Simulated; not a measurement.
# NNb3Hg, r2SCAN: a self-consistent calculation at fixed positions

Program: an electronic-structure code (development build), plane waves with its own PAW datasets. The cell is a known structure type with other elements put in, then strained and with its atoms displaced. It was generated, and needn't be a real material.

## Input

Lengths are in Å, energies in eV and positions fractional. Keys for the starting density, mixing and convergence are left out.

```yaml
crystal:
  lattice:
    - [4.372626, 0.054239, -0.026853]
    - [0.054239, 4.33261, -0.048102]
    - [-0.026853, -0.048102, 4.346594]
  atoms:
    - { symbol: "N", position: [0.502642, 0.529918, 0.484824] }
    - { symbol: Nb, position: [0.508307, 0.521372, 0.008973] }
    - { symbol: Nb, position: [0.977568, 0.502609, 0.51212] }
    - { symbol: Nb, position: [0.507054, 0.028782, 0.482685] }
    - { symbol: Hg, position: [0.006808, 0.001706, 0.977646] }
kpoints:
  mp_grid: { grid: [4, 4, 4], shift: [0.0, 0.5, 0.0] }
magnetization:
  spin_polarized: false
scf:
  occupations: { method: fermi_dirac }
  lower_state_search: "off"
hamiltonian:
  pseudopotentials: { kind: paw }
  xc: r2scan
basis:
  ecutwfc: 500
```

## Result

- Free energy: -27905.4084 eV per cell, -5581.0817 eV per atom (its zero depends on the PAW datasets)
- Energy extrapolated to zero smearing: -27905.3350 eV per cell
- Valence electrons: 64
- k-points at the start of the run: 32
- Spin: not polarised

Electrons near each atom are the smooth valence density's integral over a sphere (radii in Å: N 1.02, Nb 1.40, Hg 1.40). The spheres may overlap, only waves up to 11 Å⁻¹ are summed, and the values aren't ionic charges.

| Atom | Electrons |
|---|---|
| N 1 | 5.15 |
| Nb 2 | 11.42 |
| Nb 3 | 11.41 |
| Nb 4 | 11.40 |
| Hg 5 | 18.79 |

Long-wave Fourier components of the smooth valence density, as its integral over the cell times exp(-iG·r), in electrons:

| h k l | d, Å | Re | Im |
|---|---|---|---|
| 1 0 0 | 4.371 | 2.30 | 1.65 |
| 0 0 1 | 4.346 | 2.32 | 0.98 |
| 0 1 0 | 4.331 | 2.39 | 0.30 |
| 1 1 0 | 3.115 | 9.33 | -2.04 |
| 0 1 -1 | 3.102 | 9.28 | 0.09 |
| 1 0 -1 | 3.100 | 9.12 | -5.40 |
| 1 0 1 | 3.064 | 9.18 | 2.27 |
| 1 -1 0 | 3.039 | 9.23 | -1.30 |
| 0 1 1 | 3.034 | 9.15 | 2.50 |
| 1 1 -1 | 2.562 | 23.8 | -2.61 |
| 1 1 1 | 2.503 | 23.3 | -0.43 |
| 1 -1 1 | 2.499 | 23.4 | 2.21 |
| 1 -1 -1 | 2.482 | 22.9 | 0.09 |
| 2 0 0 | 2.186 | 24.1 | -0.43 |

This state isn't known to be the ground state.
